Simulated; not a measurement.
# WF, PBEsol with spin-orbit coupling: a self-consistent calculation at fixed positions

Program: an electronic-structure code (development build), plane waves with its own PAW datasets. The cell is a known structure type with other elements put in, then strained and with its atoms displaced. It was generated, and needn't be a real material.

## Input

Lengths are in Å, energies in eV and positions fractional. Keys for the starting density, mixing and convergence are left out.

```yaml
crystal:
  lattice:
    - [0.000773, 2.693851, 2.690804]
    - [2.675761, 0.008579, 2.682999]
    - [2.6812, 2.691485, 0.00314]
  atoms:
    - { symbol: W, position: [0.971281, 0.013447, 0.020693] }
    - { symbol: F, position: [0.511621, 0.510445, 0.503152] }
kpoints:
  mp_grid: { grid: [6, 6, 6], shift: [0.5, 0.5, 0.0] }
magnetization:
  noncollinear: true
  spin_orbit: true
scf:
  occupations: { method: fermi_dirac }
hamiltonian:
  pseudopotentials: { kind: paw_fr }
  xc: pbesol
basis:
  ecutwfc: 420
```

## Result

- Free energy: -11074.6679 eV per cell, -5537.3339 eV per atom (its zero depends on the PAW datasets)
- Energy extrapolated to zero smearing: -11074.6111 eV per cell
- Valence electrons: 21
- k-points at the start of the run: 108
- Spin: spinor wavefunctions, with every site's spin moment under 0.01 μB

Electrons near each atom are the smooth valence density's integral over a sphere (radii in Å: W 1.40, F 0.96). The spheres may overlap, only waves up to 11 Å⁻¹ are summed, and the values aren't ionic charges.

| Atom | Electrons |
|---|---|
| W 1 | 11.64 |
| F 2 | 6.57 |

Long-wave Fourier components of the smooth valence density, as its integral over the cell times exp(-iG·r), in electrons:

| h k l | d, Å | Re | Im |
|---|---|---|---|
| 1 1 1 | 3.104 | 2.05 | 0.61 |
| 1 0 0 | 3.103 | 1.88 | 1.74 |
| 0 0 1 | 3.099 | 1.92 | -0.86 |
| 0 1 0 | 3.091 | 1.95 | -0.27 |
| 1 0 1 | 2.688 | 11.3 | -0.14 |
| 1 1 0 | 2.685 | 11.2 | -0.08 |
| 0 1 1 | 2.678 | 11.1 | -1.77 |
| 2 1 1 | 1.904 | 7.24 | -0.32 |
| 1 1 2 | 1.899 | 7.24 | -1.25 |
| 1 0 -1 | 1.898 | 7.16 | 0.91 |
| 0 1 -1 | 1.896 | 7.32 | 0.00 |
| 1 -1 0 | 1.895 | 7.20 | 0.92 |
| 1 2 1 | 1.895 | 7.20 | -1.25 |
| 2 1 2 | 1.623 | -0.46 | 0.78 |

A later search on this cell and these settings reached a lower state, so the state above isn't the ground state.
